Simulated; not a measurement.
# ZnSnNa2S4, PBE: a self-consistent calculation at fixed positions

Program: an electronic-structure code (development build), plane waves with its own PAW datasets. The cell is a known structure type with other elements put in, then strained and with its atoms displaced. It was generated, and needn't be a real material.

## Input

Lengths are in Å, energies in eV and positions fractional. Keys for the starting density, mixing and convergence are left out.

```yaml
crystal:
  lattice:
    - [4.577414, 4.673297, 0.014116]
    - [4.56635, -4.662395, -0.014149]
    - [4.578893, -0.008569, -4.557643]
  atoms:
    - { symbol: Zn, position: [0.997069, 0.994862, 0.482522] }
    - { symbol: Sn, position: [0.260533, 0.713732, 0.006225] }
    - { symbol: Na, position: [0.798587, 0.213085, 0.002044] }
    - { symbol: Na, position: [0.516341, 0.456102, 0.542325] }
    - { symbol: S, position: [0.587056, 0.812606, 0.992169] }
    - { symbol: S, position: [0.098601, 0.366015, 0.046978] }
    - { symbol: S, position: [0.356949, 0.064138, 0.569839] }
    - { symbol: S, position: [0.936458, 0.656011, 0.433899] }
kpoints:
  mp_grid: { grid: [4, 4, 4], shift: [0.0, 0.0, 0.5] }
magnetization:
  spin_polarized: false
scf:
  occupations: { method: fermi_dirac }
  lower_state_search: "off"
hamiltonian:
  pseudopotentials: { kind: paw }
  xc: pbe
basis:
  ecutwfc: 420
```

## Result

- Free energy: -15929.4560 eV per cell, -1991.1820 eV per atom (its zero depends on the PAW datasets)
- Energy extrapolated to zero smearing: -15929.4560 eV per cell
- Valence electrons: 68
- k-points at the start of the run: 32
- Spin: not polarised

Electrons near each atom are the smooth valence density's integral over a sphere (radii in Å: Zn 1.40, Sn 1.40, Na 1.40, S 1.32). The spheres may overlap, only waves up to 11 Å⁻¹ are summed, and the values aren't ionic charges.

| Atom | Electrons |
|---|---|
| Zn 1 | 11.06 |
| Sn 2 | 12.76 |
| Na 3 | 8.32 |
| Na 4 | 8.35 |
| S 5 | 5.50 |
| S 6 | 5.47 |
| S 7 | 5.37 |
| S 8 | 5.42 |

Long-wave Fourier components of the smooth valence density, as its integral over the cell times exp(-iG·r), in electrons:

| h k l | d, Å | Re | Im |
|---|---|---|---|
| 1 0 0 | 5.322 | 5.38 | -4.91 |
| 0 1 1 | 5.319 | -4.40 | 5.02 |
| 1 0 1 | 5.306 | -1.91 | -10.7 |
| 0 1 0 | 5.292 | 2.46 | 4.42 |
| 1 -1 0 | 4.668 | -1.49 | 4.12 |
| 1 1 1 | 4.572 | 1.49 | -3.19 |
| 0 0 1 | 4.558 | 1.39 | -0.56 |
| 1 -1 -1 | 3.271 | -29.2 | 18.8 |
| 2 0 1 | 3.270 | -28.9 | -4.27 |
| 0 2 1 | 3.262 | -32.1 | 1.10 |
| 1 -1 1 | 3.251 | -25.9 | 21.0 |
| 1 1 2 | 3.230 | 19.4 | -0.60 |
| 1 1 0 | 3.225 | 20.1 | 0.20 |
| 2 -1 0 | 2.809 | -1.04 | 5.62 |

This state isn't known to be the ground state.
